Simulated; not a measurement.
# O2AuRb4Na6, r2SCAN: a self-consistent calculation at fixed positions

Program: an electronic-structure code (development build), plane waves with its own PAW datasets. The system is an isolated atom, molecule or cluster in a periodic box.

## Input

Lengths are in Å, energies in eV and positions fractional. Keys for the starting density, mixing and convergence are left out.

```yaml
crystal:
  lattice:
    - [13.85932, 0.0, 0.0]
    - [0.0, 12.784765, 0.0]
    - [0.0, 0.0, 11.573714]
  atoms:
    - { symbol: O, position: [0.42133825, 0.376511944, 0.49023385] }
    - { symbol: O, position: [0.57474613, 0.635214363, 0.50387875] }
    - { symbol: Au, position: [0.499341562, 0.506992698, 0.502637207] }
    - { symbol: Rb, position: [0.556492586, 0.288470774, 0.667252686] }
    - { symbol: Na, position: [0.346844669, 0.415480039, 0.665271884] }
    - { symbol: Na, position: [0.643349228, 0.583564312, 0.681344207] }
    - { symbol: Na, position: [0.73389524, 0.394755195, 0.498926575] }
    - { symbol: Na, position: [0.26610476, 0.615332991, 0.494118137] }
    - { symbol: Rb, position: [0.561792881, 0.298530639, 0.320963154] }
    - { symbol: Na, position: [0.35734196, 0.418710835, 0.318655793] }
    - { symbol: Na, position: [0.651442446, 0.592918843, 0.332228862] }
    - { symbol: Rb, position: [0.438271509, 0.702898063, 0.678227992] }
    - { symbol: Rb, position: [0.446063237, 0.711529226, 0.32810455] }
kpoints:
  mp_grid: { grid: [1, 1, 1], shift: [0.0, 0.0, 0.0] }
magnetization:
  spin_polarized: false
scf:
  occupations: { method: fermi_dirac, width: 0.0124 }
  lower_state_search: "off"
hamiltonian:
  pseudopotentials: { kind: paw }
  xc: r2scan
total_charge: 1
basis:
  ecutwfc: 500
```

## Result

- Free energy: -36339.5437 eV per cell, -2795.3495 eV per atom (its zero depends on the PAW datasets)
- Energy extrapolated to zero smearing: -36339.5437 eV per cell
- Valence electrons: 120
- k-points at the start of the run: 1
- Spin: not polarised

Electrons near each atom are the smooth valence density's integral over a sphere (radii in Å: O 0.95, Au 1.40, Rb 1.40, Na 1.40). The spheres may overlap, only waves up to 11 Å⁻¹ are summed, and the values aren't ionic charges.

| Atom | Electrons |
|---|---|
| O 1 | 5.63 |
| O 2 | 5.65 |
| Au 3 | 18.17 |
| Rb 4 | 7.46 |
| Na 5 | 8.24 |
| Na 6 | 8.23 |
| Na 7 | 8.23 |
| Na 8 | 8.23 |
| Rb 9 | 7.46 |
| Na 10 | 8.27 |
| Na 11 | 8.24 |
| Rb 12 | 7.46 |
| Rb 13 | 7.46 |

Long-wave Fourier components of the smooth valence density, as its integral over the cell times exp(-iG·r), in electrons:

| h k l | d, Å | Re | Im |
|---|---|---|---|
| 1 0 0 | 13.859 | -83.5 | -0.11 |
| 0 1 0 | 12.785 | -79.6 | 2.08 |
| 0 0 1 | 11.574 | -79.1 | -0.49 |
| 1 1 0 | 9.397 | 56.9 | -1.38 |
| 1 -1 0 | 9.397 | 48.6 | 1.71 |
| 1 0 1 | 8.883 | 53.6 | 0.42 |
| 1 0 -1 | 8.883 | 53.3 | -0.02 |
| 0 1 1 | 8.580 | 56.2 | -1.38 |
| 0 1 -1 | 8.580 | 56.6 | -1.68 |
| 1 1 1 | 7.295 | -41.7 | 1.07 |
| 1 1 -1 | 7.295 | -43.1 | 0.91 |
| 1 -1 1 | 7.295 | -32.7 | -1.35 |
| 1 -1 -1 | 7.295 | -31.9 | -1.20 |
| 2 0 0 | 6.930 | 20.8 | 0.08 |

This state isn't known to be the ground state.
